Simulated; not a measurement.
# F4AsB, PBEsol: a self-consistent calculation at fixed positions

Program: an electronic-structure code (development build), plane waves with its own PAW datasets. The cell is a known structure type with other elements put in, at an estimated volume. It was generated, and needn't be a real material.

## Input

Lengths are in Å, energies in eV and positions fractional. Keys for the starting density, mixing and convergence are left out.

```yaml
crystal:
  lattice:
    - [0.0, 4.678865, 0.0]
    - [4.678865, 0.0, 0.0]
    - [2.339432, 2.339432, -3.569518]
  atoms:
    - { symbol: F, position: [0.40589, 0.29022, 0.73524] }
    - { symbol: F, position: [0.70978, 0.14113, 0.26476] }
    - { symbol: F, position: [0.85887, 0.97454, 0.73524] }
    - { symbol: F, position: [0.02546, 0.59411, 0.26476] }
    - { symbol: As, position: [0.0, 0.0, 0.0] }
    - { symbol: B, position: [0.75, 0.25, 0.5] }
kpoints:
  mp_grid: { grid: [5, 5, 5], shift: [0.0, 0.0, 0.5] }
magnetization:
  spin_polarized: false
scf:
  occupations: { method: fermi_dirac }
  lower_state_search: "off"
hamiltonian:
  pseudopotentials: { kind: paw }
  xc: pbesol
basis:
  ecutwfc: 420
```

## Result

- Free energy: -8157.2032 eV per cell, -1359.5339 eV per atom (its zero depends on the PAW datasets)
- Energy extrapolated to zero smearing: -8157.1603 eV per cell
- Valence electrons: 46
- k-points at the start of the run: 21
- Spin: not polarised

Electrons near each atom are the smooth valence density's integral over a sphere (radii in Å: F 0.96, As 1.40, B 1.15). The spheres may overlap, only waves up to 11 Å⁻¹ are summed, and the values aren't ionic charges.

| Atom | Electrons |
|---|---|
| F 1 | 6.86 |
| F 2 | 6.86 |
| F 3 | 6.86 |
| F 4 | 6.86 |
| As 5 | 16.16 |
| B 6 | 4.01 |

Long-wave Fourier components of the smooth valence density, as its integral over the cell times exp(-iG·r), in electrons:

| h k l | d, Å | Re | Im |
|---|---|---|---|
| 0 1 1 | 3.913 | 14.6 | 7.65 |
| 1 0 1 | 3.913 | 14.6 | -7.65 |
| 0 1 0 | 3.913 | 14.6 | -7.65 |
| 1 0 0 | 3.913 | 14.6 | 7.65 |
| 0 0 1 | 3.570 | 7.36 | 0.00 |
| 1 1 1 | 3.308 | 7.49 | 0.00 |
| 1 -1 0 | 3.308 | 7.49 | 0.00 |
| 1 1 0 | 2.426 | 9.44 | 15.4 |
| 1 1 2 | 2.426 | 9.44 | -15.4 |
| 1 -1 1 | 2.426 | 9.44 | 15.4 |
| 1 -1 -1 | 2.426 | 9.44 | -15.4 |
| 0 2 1 | 2.339 | -3.43 | 0.00 |
| 2 0 1 | 2.339 | -3.43 | 0.00 |
| 0 1 2 | 2.121 | 4.92 | 3.04 |

This state isn't known to be the ground state.
